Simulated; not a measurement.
# Ge2Zr2Se2, r2SCAN: a self-consistent calculation at fixed positions

Program: an electronic-structure code (development build), plane waves with its own PAW datasets. The cell matches entry 1538436 of the Crystallography Open Database, at 1.034 times its volume per atom.

## Input

Lengths are in Å, energies in eV and positions fractional. Keys for the starting density, mixing and convergence are left out.

```yaml
crystal:
  lattice:
    - [3.731115, 0.0, 0.0]
    - [0.0, 3.731115, 0.0]
    - [0.0, 0.0, 8.331813]
  atoms:
    - { symbol: Ge, position: [0.0, 0.0, 0.0] }
    - { symbol: Ge, position: [0.5, 0.5, 0.0] }
    - { symbol: Zr, position: [0.0, 0.5, 0.268] }
    - { symbol: Zr, position: [0.5, 0.0, 0.732] }
    - { symbol: Se, position: [0.0, 0.5, 0.618] }
    - { symbol: Se, position: [0.5, 0.0, 0.382] }
kpoints:
  mp_grid: { grid: [5, 5, 2], shift: [0.5, 0.5, 0.0] }
magnetization:
  spin_polarized: false
scf:
  occupations: { method: methfessel_paxton, width: 0.1848 }
  lower_state_search: "off"
hamiltonian:
  pseudopotentials: { kind: paw }
  xc: r2scan
basis:
  ecutwfc: 500
```

## Result

- Free energy: -27959.0837 eV per cell, -4659.8473 eV per atom (its zero depends on the PAW datasets)
- Energy extrapolated to zero smearing: -27959.0809 eV per cell
- Valence electrons: 84
- k-points at the start of the run: 12
- Spin: not polarised

Electrons near each atom are the smooth valence density's integral over a sphere (radii in Å: Ge 1.40, Zr 1.40, Se 1.40). The spheres may overlap, only waves up to 11 Å⁻¹ are summed, and the values aren't ionic charges.

| Atom | Electrons |
|---|---|
| Ge 1 | 13.21 |
| Ge 2 | 13.21 |
| Zr 3 | 9.92 |
| Zr 4 | 9.92 |
| Se 5 | 15.28 |
| Se 6 | 15.28 |

Long-wave Fourier components of the smooth valence density, as its integral over the cell times exp(-iG·r), in electrons:

| h k l | d, Å | Re | Im |
|---|---|---|---|
| 0 0 1 | 8.332 | 1.74 | 0.00 |
| 0 0 2 | 4.166 | 9.35 | 0.00 |
| 0 1 1 | 3.405 | 0.00 | -2.55 |
| 0 1 -1 | 3.405 | 0.00 | 2.55 |
| 1 0 1 | 3.405 | 0.00 | 2.55 |
| 1 0 -1 | 3.405 | 0.00 | -2.55 |
| 0 1 2 | 2.779 | 0.00 | 18.3 |
| 0 1 -2 | 2.779 | 0.00 | -18.3 |
| 1 0 2 | 2.779 | 0.00 | -18.3 |
| 1 0 -2 | 2.779 | 0.00 | 18.3 |
| 0 0 3 | 2.777 | 34.3 | 0.00 |
| 1 1 0 | 2.638 | -12.0 | 0.00 |
| 1 -1 0 | 2.638 | -12.0 | 0.00 |
| 1 1 1 | 2.515 | 32.6 | 0.00 |

This state isn't known to be the ground state.
